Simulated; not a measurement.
# Cl6Cs2Au2, B3LYP: a self-consistent calculation at fixed positions

Program: an electronic-structure code (development build), plane waves with its own PAW datasets. The cell is a known structure type with other elements put in, at an estimated volume. It was generated, and needn't be a real material.

## Input

Lengths are in Å, energies in eV and positions fractional. Keys for the starting density, mixing and convergence are left out.

```yaml
crystal:
  lattice:
    - [0.0, 7.311852, 0.0]
    - [7.311852, 0.0, 0.0]
    - [3.655926, 3.655926, -5.479105]
  atoms:
    - { symbol: Cl, position: [0.2164, 0.2164, 0.0] }
    - { symbol: Cl, position: [0.2164, 0.7836, 0.0] }
    - { symbol: Cl, position: [0.7836, 0.7836, 0.0] }
    - { symbol: Cl, position: [0.7836, 0.2164, 0.0] }
    - { symbol: Cs, position: [0.75, 0.25, 0.5] }
    - { symbol: Cs, position: [0.25, 0.75, 0.5] }
    - { symbol: Au, position: [0.5, 0.5, 0.0] }
    - { symbol: Au, position: [0.0, 0.0, 0.0] }
    - { symbol: Cl, position: [0.2904, 0.2904, 0.4192] }
    - { symbol: Cl, position: [0.7096, 0.7096, 0.5808] }
kpoints:
  mp_grid: { grid: [2, 2, 2], shift: [0, 0, 0] }
magnetization:
  spin_polarized: false
scf:
  occupations: { method: gaussian, width: 0.0314 }
hamiltonian:
  pseudopotentials: { kind: paw }
  xc: b3lyp
basis:
  ecutwfc: 420
```

## Result

The hybrid ran on the mesh above. Its free energy and density were then corrected to a 3×3×4 mesh, by adding the change that a BLYP run showed between the two meshes.

- Free energy: -44221.2704 eV per cell, -4422.1270 eV per atom (its zero depends on the PAW datasets)
- Valence electrons: 98
- k-points at the start of the run: 4
- Spin: not polarised

Electrons near each atom are the smooth valence density's integral over a sphere (radii in Å: Cl 1.28, Cs 1.40, Au 1.40). The spheres may overlap, only waves up to 11 Å⁻¹ are summed, and the values aren't ionic charges.

| Atom | Electrons |
|---|---|
| Cl 1 | 6.32 |
| Cl 2 | 6.32 |
| Cl 3 | 6.32 |
| Cl 4 | 6.32 |
| Cs 5 | 6.67 |
| Cs 6 | 6.67 |
| Au 7 | 17.89 |
| Au 8 | 18.23 |
| Cl 9 | 6.30 |
| Cl 10 | 6.30 |

Long-wave Fourier components of the smooth valence density, as its integral over the cell times exp(-iG·r), in electrons:

| h k l | d, Å | Re | Im |
|---|---|---|---|
| 0 1 0 | 6.082 | 1.86 | 0.00 |
| 0 1 1 | 6.082 | 1.86 | 0.00 |
| 1 0 0 | 6.082 | 1.86 | 0.00 |
| 1 0 1 | 6.082 | 1.86 | 0.00 |
| 0 0 1 | 5.479 | 32.7 | 0.00 |
| 1 1 1 | 5.170 | 32.0 | 0.00 |
| 1 -1 0 | 5.170 | 32.0 | 0.00 |
| 1 1 0 | 3.760 | 28.7 | 0.00 |
| 1 1 2 | 3.760 | 28.7 | 0.00 |
| 1 -1 1 | 3.760 | 28.7 | 0.00 |
| 1 -1 -1 | 3.760 | 28.7 | 0.00 |
| 0 2 1 | 3.656 | 27.9 | 0.00 |
| 2 0 1 | 3.656 | 27.9 | 0.00 |
| 0 1 2 | 3.268 | 8.58 | 0.00 |

This state isn't known to be the ground state.
